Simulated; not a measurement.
# Mn2Zn2F8, a composed functional: a self-consistent calculation at fixed positions

Program: an electronic-structure code (development build), plane waves with its own PAW datasets. The cell is a known structure type with other elements put in, at an estimated volume. It was generated, and needn't be a real material.

## Input

Lengths are in Å, energies in eV and positions fractional. Keys for the starting density, mixing and convergence are left out.

```yaml
crystal:
  lattice:
    - [3.822509, 0.0, 0.0]
    - [1.911255, -6.619081, 0.0]
    - [0.0, 0.0, -5.323141]
  atoms:
    - { symbol: Mn, position: [0.85236, 0.29528, 0.53918] }
    - { symbol: Mn, position: [0.14764, 0.70472, 0.03918] }
    - { symbol: Zn, position: [0.41313, 0.17374, 0.0] }
    - { symbol: Zn, position: [0.58687, 0.82626, 0.5] }
    - { symbol: F, position: [0.3025, 0.395, 0.7993] }
    - { symbol: F, position: [0.6975, 0.605, 0.2993] }
    - { symbol: F, position: [0.3337, 0.3326, 0.2713] }
    - { symbol: F, position: [0.6663, 0.6674, 0.7713] }
    - { symbol: F, position: [0.4709, 0.0582, 0.6744] }
    - { symbol: F, position: [0.5291, 0.9418, 0.1744] }
    - { symbol: F, position: [0.9235, 0.153, 0.9879] }
    - { symbol: F, position: [0.0765, 0.847, 0.4879] }
kpoints:
  mp_grid: { grid: [5, 3, 4], shift: [0.0, 0.5, 0.5] }
magnetization:
  spin_polarized: false
scf:
  occupations: { method: fermi_dirac }
  lower_state_search: "off"
hamiltonian:
  pseudopotentials: { kind: paw }
  xc: { exchange: b88, correlation: none }
basis:
  ecutwfc: 420
```

## Result

- Free energy: -20728.9203 eV per cell, -1727.4100 eV per atom (its zero depends on the PAW datasets)
- Energy extrapolated to zero smearing: -20728.5454 eV per cell
- Valence electrons: 110
- k-points at the start of the run: 16
- Spin: not polarised

Electrons near each atom are the smooth valence density's integral over a sphere (radii in Å: Mn 1.40, Zn 1.40, F 0.96). The spheres may overlap, only waves up to 11 Å⁻¹ are summed, and the values aren't ionic charges.

| Atom | Electrons |
|---|---|
| Mn 1 | 13.53 |
| Mn 2 | 13.53 |
| Zn 3 | 13.31 |
| Zn 4 | 13.31 |
| F 5 | 6.73 |
| F 6 | 6.73 |
| F 7 | 6.73 |
| F 8 | 6.73 |
| F 9 | 6.83 |
| F 10 | 6.83 |
| F 11 | 6.77 |
| F 12 | 6.77 |

Long-wave Fourier components of the smooth valence density, as its integral over the cell times exp(-iG·r), in electrons:

| h k l | d, Å | Re | Im |
|---|---|---|---|
| 0 1 0 | 6.619 | 5.39 | 0.00 |
| 0 1 1 | 4.148 | 6.82 | -3.98 |
| 0 1 -1 | 4.148 | -6.82 | -3.98 |
| 1 0 0 | 3.672 | -13.1 | 0.00 |
| 1 1 0 | 3.672 | -13.1 | 0.00 |
| 0 2 0 | 3.309 | -26.6 | 0.00 |
| 1 0 1 | 3.023 | -2.17 | -20.6 |
| 1 0 -1 | 3.023 | 2.17 | -20.6 |
| 1 1 1 | 3.023 | 2.17 | 20.6 |
| 1 1 -1 | 3.023 | -2.17 | 20.6 |
| 1 2 0 | 2.889 | -5.89 | 0.00 |
| 1 -1 0 | 2.889 | -5.89 | 0.00 |
| 0 2 1 | 2.811 | 3.75 | -28.5 |
| 0 2 -1 | 2.811 | -3.75 | -28.5 |

This state isn't known to be the ground state.
